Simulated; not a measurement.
# Rh4Ba2B4, PBE: a self-consistent calculation at fixed positions

Program: an electronic-structure code (development build), plane waves with its own PAW datasets. The cell is disordered. It was generated, and needn't be a real material.

## Input

Lengths are in Å, energies in eV and positions fractional. Keys for the starting density, mixing and convergence are left out.

```yaml
crystal:
  lattice:
    - [4.714743, 0.33478, 0.750527]
    - [-0.448211, 6.167734, 0.230633]
    - [-0.825327, -0.235173, 6.275415]
  atoms:
    - { symbol: Rh, position: [0.663158, 0.169551, 0.194303] }
    - { symbol: Rh, position: [0.142163, 0.312997, 0.932753] }
    - { symbol: Rh, position: [0.078562, 0.728149, 0.825959] }
    - { symbol: Rh, position: [0.159146, 0.27747, 0.350558] }
    - { symbol: Ba, position: [0.65022, 0.41035, 0.633892] }
    - { symbol: Ba, position: [0.568043, 0.675829, 0.138122] }
    - { symbol: B, position: [0.825713, 0.047305, 0.851347] }
    - { symbol: B, position: [0.654894, 0.85497, 0.647697] }
    - { symbol: B, position: [0.956628, 0.946245, 0.451373] }
    - { symbol: B, position: [0.326929, 0.038091, 0.600107] }
kpoints:
  mp_grid: { grid: [4, 3, 3], shift: [0.5, 0.5, 0.0] }
magnetization:
  spin_polarized: false
scf:
  occupations: { method: fermi_dirac }
  lower_state_search: "off"
hamiltonian:
  pseudopotentials: { kind: paw }
  xc: pbe
basis:
  ecutwfc: 420
```

## Result

- Free energy: -38128.4052 eV per cell, -3812.8405 eV per atom (its zero depends on the PAW datasets)
- Energy extrapolated to zero smearing: -38128.2736 eV per cell
- Valence electrons: 100
- k-points at the start of the run: 18
- Spin: not polarised

Electrons near each atom are the smooth valence density's integral over a sphere (radii in Å: Rh 1.40, Ba 1.40, B 1.15). The spheres may overlap, only waves up to 11 Å⁻¹ are summed, and the values aren't ionic charges.

| Atom | Electrons |
|---|---|
| Rh 1 | 16.09 |
| Rh 2 | 16.10 |
| Rh 3 | 16.11 |
| Rh 4 | 16.20 |
| Ba 5 | 7.56 |
| Ba 6 | 7.44 |
| B 7 | 2.50 |
| B 8 | 2.64 |
| B 9 | 2.37 |
| B 10 | 2.41 |

Long-wave Fourier components of the smooth valence density, as its integral over the cell times exp(-iG·r), in electrons:

| h k l | d, Å | Re | Im |
|---|---|---|---|
| 0 0 1 | 6.332 | 12.5 | -2.13 |
| 0 1 0 | 6.188 | -4.24 | -23.0 |
| 1 0 0 | 4.784 | 13.0 | -7.24 |
| 0 1 1 | 4.446 | -26.4 | -4.24 |
| 0 1 -1 | 4.405 | 19.4 | 9.08 |
| 1 0 1 | 3.863 | 13.5 | 11.7 |
| 1 1 0 | 3.792 | -8.73 | 8.75 |
| 1 -1 0 | 3.778 | 1.51 | 8.65 |
| 1 0 -1 | 3.773 | -2.73 | -16.0 |
| 1 1 1 | 3.290 | -5.59 | 10.6 |
| 1 -1 1 | 3.264 | 6.77 | 3.50 |
| 1 -1 -1 | 3.225 | -19.4 | 7.52 |
| 1 1 -1 | 3.218 | 3.25 | 3.72 |
| 0 0 2 | 3.166 | -11.2 | 12.8 |

This state isn't known to be the ground state.
